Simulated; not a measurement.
# Zn3Ti, PBE: a self-consistent calculation at fixed positions

Program: an electronic-structure code (development build), plane waves with its own PAW datasets. The cell is strained, with displaced atoms. It was generated, and needn't be a real material.

## Input

Lengths are in Å, energies in eV and positions fractional. Keys for the starting density, mixing and convergence are left out.

```yaml
crystal:
  lattice:
    - [3.90196, 0.037254, 0.012212]
    - [0.037254, 3.890419, 0.030978]
    - [0.012212, 0.030978, 3.71239]
  atoms:
    - { symbol: Zn, position: [0.93575, 0.467442, 0.556026] }
    - { symbol: Zn, position: [0.40494, 0.05079, 0.472772] }
    - { symbol: Zn, position: [0.573371, 0.570822, 0.006103] }
    - { symbol: Ti, position: [0.976143, 0.943258, 0.087056] }
kpoints:
  mp_grid: { grid: [5, 5, 5], shift: [0.0, 0.5, 0.0] }
magnetization:
  spin_polarized: false
scf:
  occupations: { method: fermi_dirac }
  lower_state_search: "off"
hamiltonian:
  pseudopotentials: { kind: paw }
  xc: pbe
basis:
  ecutwfc: 420
```

## Result

- Free energy: -12455.2915 eV per cell, -3113.8229 eV per atom (its zero depends on the PAW datasets)
- Energy extrapolated to zero smearing: -12455.2464 eV per cell
- Valence electrons: 48
- k-points at the start of the run: 63
- Spin: not polarised

Electrons near each atom are the smooth valence density's integral over a sphere (radii in Å: Zn 1.40, Ti 1.40). The spheres may overlap, only waves up to 11 Å⁻¹ are summed, and the values aren't ionic charges.

| Atom | Electrons |
|---|---|
| Zn 1 | 11.78 |
| Zn 2 | 11.66 |
| Zn 3 | 11.84 |
| Ti 4 | 11.24 |

Long-wave Fourier components of the smooth valence density, as its integral over the cell times exp(-iG·r), in electrons:

| h k l | d, Å | Re | Im |
|---|---|---|---|
| 1 0 0 | 3.901 | 1.03 | 3.96 |
| 0 1 0 | 3.889 | -0.70 | 2.26 |
| 0 0 1 | 3.712 | -1.43 | -3.18 |
| 1 1 0 | 2.781 | -3.49 | -9.90 |
| 1 -1 0 | 2.729 | 1.91 | -9.45 |
| 0 1 1 | 2.707 | -0.49 | 2.42 |
| 1 0 1 | 2.698 | -3.09 | 6.37 |
| 1 0 -1 | 2.681 | -0.67 | 5.36 |
| 0 1 -1 | 2.664 | -3.42 | 16.2 |
| 1 1 1 | 2.243 | 22.4 | -1.05 |
| 1 1 -1 | 2.209 | 17.8 | 5.80 |
| 1 -1 -1 | 2.206 | 22.8 | 10.2 |
| 1 -1 1 | 2.191 | 20.6 | 0.95 |
| 2 0 0 | 1.951 | 14.7 | 6.70 |

This state isn't known to be the ground state.
